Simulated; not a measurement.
# Bi2O2Cl2, a composed functional: a self-consistent calculation at fixed positions

Program: an electronic-structure code (development build), plane waves with its own PAW datasets. The cell matches entry 9009162 of the Crystallography Open Database, at 1.009 times its volume per atom.

## Input

Lengths are in Å, energies in eV and positions fractional. Keys for the starting density, mixing and convergence are left out.

```yaml
crystal:
  lattice:
    - [3.90282727, 0.0, 0.0]
    - [0.0, 3.90282727, 0.0]
    - [0.0, 0.0, 7.39139916]
  atoms:
    - { symbol: Bi, position: [0.0, 0.5, 0.17] }
    - { symbol: Bi, position: [0.5, 0.0, 0.83] }
    - { symbol: O, position: [0.0, 0.0, 0.0] }
    - { symbol: O, position: [0.5, 0.5, 0.0] }
    - { symbol: Cl, position: [0.0, 0.5, 0.645] }
    - { symbol: Cl, position: [0.5, 0.0, 0.355] }
kpoints:
  mp_grid: { grid: [5, 5, 3], shift: [0.0, 0.0, 0.0] }
magnetization:
  spin_polarized: false
scf:
  occupations: { method: fermi_dirac }
  lower_state_search: "off"
hamiltonian:
  pseudopotentials: { kind: paw }
  xc: { exchange: { pbe: 0.31, rpbe: 0.69 }, correlation: vwn5 }
basis:
  ecutwfc: 420
```

## Result

- Free energy: -28369.0379 eV per cell, -4728.1730 eV per atom (its zero depends on the PAW datasets)
- Energy extrapolated to zero smearing: -28369.0379 eV per cell
- Valence electrons: 56
- k-points at the start of the run: 12
- Spin: not polarised

Electrons near each atom are the smooth valence density's integral over a sphere (radii in Å: Bi 1.40, O 0.95, Cl 1.28). The spheres may overlap, only waves up to 11 Å⁻¹ are summed, and the values aren't ionic charges.

| Atom | Electrons |
|---|---|
| Bi 1 | 12.59 |
| Bi 2 | 12.59 |
| O 3 | 5.72 |
| O 4 | 5.72 |
| Cl 5 | 6.27 |
| Cl 6 | 6.27 |

Long-wave Fourier components of the smooth valence density, as its integral over the cell times exp(-iG·r), in electrons:

| h k l | d, Å | Re | Im |
|---|---|---|---|
| 0 0 1 | 7.391 | 16.3 | 0.00 |
| 0 0 2 | 3.696 | -2.34 | 0.00 |
| 0 1 1 | 3.451 | 0.00 | 8.91 |
| 0 1 -1 | 3.451 | 0.00 | -8.91 |
| 1 0 1 | 3.451 | 0.00 | -8.91 |
| 1 0 -1 | 3.451 | 0.00 | 8.91 |
| 1 1 0 | 2.760 | -12.0 | 0.00 |
| 1 -1 0 | 2.760 | -12.0 | 0.00 |
| 0 1 2 | 2.683 | 0.00 | 17.5 |
| 0 1 -2 | 2.683 | 0.00 | -17.5 |
| 1 0 2 | 2.683 | 0.00 | -17.5 |
| 1 0 -2 | 2.683 | 0.00 | 17.5 |
| 1 1 1 | 2.585 | 5.22 | 0.00 |
| 1 1 -1 | 2.585 | 5.22 | 0.00 |

This state isn't known to be the ground state.
